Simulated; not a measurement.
# PrBe2Si2, PBE with spin-orbit coupling: a self-consistent calculation at fixed positions

Program: an electronic-structure code (development build), plane waves with its own PAW datasets. The cell is a known structure type with other elements put in, then strained and with its atoms displaced. It was generated, and needn't be a real material.

## Input

Lengths are in Å, energies in eV and positions fractional. Keys for the starting density, mixing and convergence are left out.

```yaml
crystal:
  lattice:
    - [-0.017643, 3.860601, 0.010215]
    - [3.89881, -0.017643, 0.024708]
    - [1.909428, 1.908599, -4.853152]
  atoms:
    - { symbol: Pr, position: [0.98555, 0.072559, 0.98885], spin: 2, spin_axis: [0.34382, 0.34367, -0.87389] }
    - { symbol: Be, position: [0.682209, 0.23737, 0.510534] }
    - { symbol: Be, position: [0.280069, 0.748292, 0.479403] }
    - { symbol: Si, position: [0.416137, 0.385046, 0.209391] }
    - { symbol: Si, position: [0.552809, 0.573011, 0.794901] }
kpoints:
  mp_grid: { grid: [5, 5, 4], shift: [0.0, 0.0, 0.0] }
magnetization:
  noncollinear: true
  spin_orbit: true
scf:
  occupations: { method: methfessel_paxton, width: 0.2793 }
hamiltonian:
  pseudopotentials: { kind: paw_fr }
  xc: pbe
basis:
  ecutwfc: 420
```

## Result

- Free energy: -8398.0913 eV per cell, -1679.6183 eV per atom (its zero depends on the PAW datasets)
- Energy extrapolated to zero smearing: -8398.0868 eV per cell
- Valence electrons: 25
- k-points at the start of the run: 100
- Spin: spinor wavefunctions
- Total spin moment of the cell: about (0.1, 0.2, -2.0) μB

Electrons near each atom are the smooth valence density's integral over a sphere (radii in Å: Pr 1.40, Be 1.31, Si 1.40). The spheres may overlap, only waves up to 11 Å⁻¹ are summed, and the values aren't ionic charges. The spin moments are the program's own, under a smooth weight round each atom that overlaps its neighbours', so an atom can show some of a neighbour's spin and they needn't add up to the total.

| Atom | Electrons | Spin moment (x, y, z), μB |
|---|---|---|
| Pr 1 | 10.75 | 0.10, 0.18, -1.61 |
| Be 2 | 2.00 | 0.00, 0.00, -0.03 |
| Be 3 | 1.96 | 0.00, 0.00, -0.02 |
| Si 4 | 3.96 | 0.00, 0.00, -0.02 |
| Si 5 | 3.97 | 0.00, 0.00, -0.03 |

Long-wave Fourier components of the smooth valence density, as its integral over the cell times exp(-iG·r), in electrons:

| h k l | d, Å | Re | Im |
|---|---|---|---|
| 0 0 1 | 4.870 | 8.04 | 0.55 |
| 0 1 0 | 3.635 | 3.60 | -3.62 |
| 0 1 1 | 3.603 | 4.11 | -3.04 |
| 1 0 0 | 3.595 | 3.41 | 0.27 |
| 1 0 1 | 3.582 | 5.20 | 1.01 |
| 1 -1 0 | 2.756 | 4.93 | 2.41 |
| 1 1 1 | 2.731 | 5.25 | -1.26 |
| 0 1 -1 | 2.511 | 3.81 | -2.04 |
| 1 0 -1 | 2.491 | 4.45 | 0.11 |
| 0 1 2 | 2.479 | 4.17 | -1.24 |
| 1 0 2 | 2.478 | 4.44 | 0.95 |
| 0 0 2 | 2.435 | 3.54 | 0.62 |
| 1 -1 1 | 2.404 | 3.69 | 2.23 |
| 1 1 0 | 2.395 | 4.46 | -1.09 |

This state isn't known to be the ground state. An open f shell has many self-consistent states, and a run often ends in a higher one.
